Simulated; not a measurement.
# PdAgF6, BLYP: a self-consistent calculation at fixed positions

Program: an electronic-structure code (development build), plane waves with its own PAW datasets. The cell is a known structure type with other elements put in, at an estimated volume. It was generated, and needn't be a real material.

## Input

Lengths are in Å, energies in eV and positions fractional. Keys for the starting density, mixing and convergence are left out.

```yaml
crystal:
  lattice:
    - [5.125052, 0.0, 0.0]
    - [-2.562526, 4.43843, 0.0]
    - [0.0, -2.95895, 4.854456]
  atoms:
    - { symbol: Pd, position: [0.0, 0.0, 0.0] }
    - { symbol: Ag, position: [0.5, 0.0, 0.5] }
    - { symbol: F, position: [0.2743, 0.1651, 0.7361] }
    - { symbol: F, position: [0.571, 0.8453, 0.7361] }
    - { symbol: F, position: [0.8908, 0.4618, 0.7361] }
    - { symbol: F, position: [0.7257, 0.8349, 0.2639] }
    - { symbol: F, position: [0.429, 0.1547, 0.2639] }
    - { symbol: F, position: [0.1092, 0.5382, 0.2639] }
kpoints:
  mp_grid: { grid: [4, 5, 4], shift: [0.0, 0.5, 0.5] }
magnetization:
  spin_polarized: false
scf:
  occupations: { method: fermi_dirac, width: 0.0642 }
  lower_state_search: "off"
hamiltonian:
  pseudopotentials: { kind: paw }
  xc: blyp
basis:
  ecutwfc: 420
```

## Result

- Free energy: -19449.6442 eV per cell, -2431.2055 eV per atom (its zero depends on the PAW datasets)
- Energy extrapolated to zero smearing: -19449.6092 eV per cell
- Valence electrons: 79
- k-points at the start of the run: 40
- Spin: not polarised

Electrons near each atom are the smooth valence density's integral over a sphere (radii in Å: Pd 1.40, Ag 1.40, F 0.96). The spheres may overlap, only waves up to 11 Å⁻¹ are summed, and the values aren't ionic charges.

| Atom | Electrons |
|---|---|
| Pd 1 | 16.73 |
| Ag 2 | 18.77 |
| F 3 | 6.64 |
| F 4 | 6.64 |
| F 5 | 6.64 |
| F 6 | 6.64 |
| F 7 | 6.64 |
| F 8 | 6.64 |

Long-wave Fourier components of the smooth valence density, as its integral over the cell times exp(-iG·r), in electrons:

| h k l | d, Å | Re | Im |
|---|---|---|---|
| 0 0 1 | 4.854 | -4.27 | 0.00 |
| 0 1 -1 | 4.246 | -4.39 | 0.00 |
| 1 0 0 | 4.246 | -4.39 | 0.00 |
| 1 -1 0 | 4.246 | -4.39 | 0.00 |
| 0 1 0 | 3.790 | 28.5 | 0.00 |
| 1 0 -1 | 3.790 | 28.5 | 0.00 |
| 1 -1 1 | 3.790 | 28.5 | 0.00 |
| 0 1 -2 | 2.815 | 22.1 | 0.00 |
| 1 0 1 | 2.815 | 22.1 | 0.00 |
| 1 -1 -1 | 2.815 | 22.1 | 0.00 |
| 1 1 -1 | 2.562 | 6.64 | 0.00 |
| 1 -2 1 | 2.562 | 6.64 | 0.00 |
| 2 -1 0 | 2.562 | 6.64 | 0.00 |
| 0 1 1 | 2.435 | 1.63 | 0.00 |

This state isn't known to be the ground state.
